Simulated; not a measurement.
# W, r2SCAN: a self-consistent calculation at fixed positions

Program: an electronic-structure code (development build), plane waves with its own PAW datasets. The system is an isolated atom, molecule or cluster in a periodic box.

## Input

Lengths are in Å, energies in eV and positions fractional. Keys for the starting density, mixing and convergence are left out.

```yaml
crystal:
  lattice:
    - [10.871896, 0.0, 0.0]
    - [0.0, 10.871896, 0.0]
    - [0.0, 0.0, 10.871896]
  atoms:
    - { symbol: W, position: [0.5, 0.5, 0.5], spin: 5.0 }
kpoints:
  mp_grid: { grid: [1, 1, 1], shift: [0.0, 0.0, 0.0] }
magnetization:
  spin_polarized: true
scf:
  occupations: { method: fermi_dirac }
hamiltonian:
  pseudopotentials: { kind: paw }
  xc: r2scan
basis:
  ecutwfc: 500
total_charge: -1
```

## Result

- Free energy: -10391.3806 eV per cell, -10391.3806 eV per atom (its zero depends on the PAW datasets)
- Energy extrapolated to zero smearing: -10391.3790 eV per cell
- Valence electrons: 15
- k-points at the start of the run: 1
- Spin: collinear
- Total spin moment of the cell: about 5.0 μB

Electrons near each atom are the smooth valence density's integral over a sphere (radii in Å: W 1.40). The spheres may overlap, only waves up to 11 Å⁻¹ are summed, and the values aren't ionic charges. The spin moments are the program's own, from other spheres that don't overlap.

| Atom | Electrons | Spin moment, μB |
|---|---|---|
| W 1 | 12.08 | 5.06 |

Long-wave Fourier components of the smooth valence density, as its integral over the cell times exp(-iG·r), in electrons:

| h k l | d, Å | Re | Im |
|---|---|---|---|
| 0 0 1 | 10.872 | -13.8 | 0.00 |
| 0 1 0 | 10.872 | -13.8 | 0.00 |
| 1 0 0 | 10.872 | -13.8 | 0.00 |
| 0 1 1 | 7.688 | 12.8 | 0.00 |
| 0 1 -1 | 7.688 | 12.8 | 0.00 |
| 1 0 1 | 7.688 | 12.8 | 0.00 |
| 1 0 -1 | 7.688 | 12.8 | 0.00 |
| 1 1 0 | 7.688 | 12.8 | 0.00 |
| 1 -1 0 | 7.688 | 12.8 | 0.00 |
| 1 1 1 | 6.277 | -12.0 | 0.00 |
| 1 1 -1 | 6.277 | -12.0 | 0.00 |
| 1 -1 1 | 6.277 | -12.0 | 0.00 |
| 1 -1 -1 | 6.277 | -12.0 | 0.00 |
| 0 0 2 | 5.436 | 11.4 | 0.00 |

This state isn't known to be the ground state.
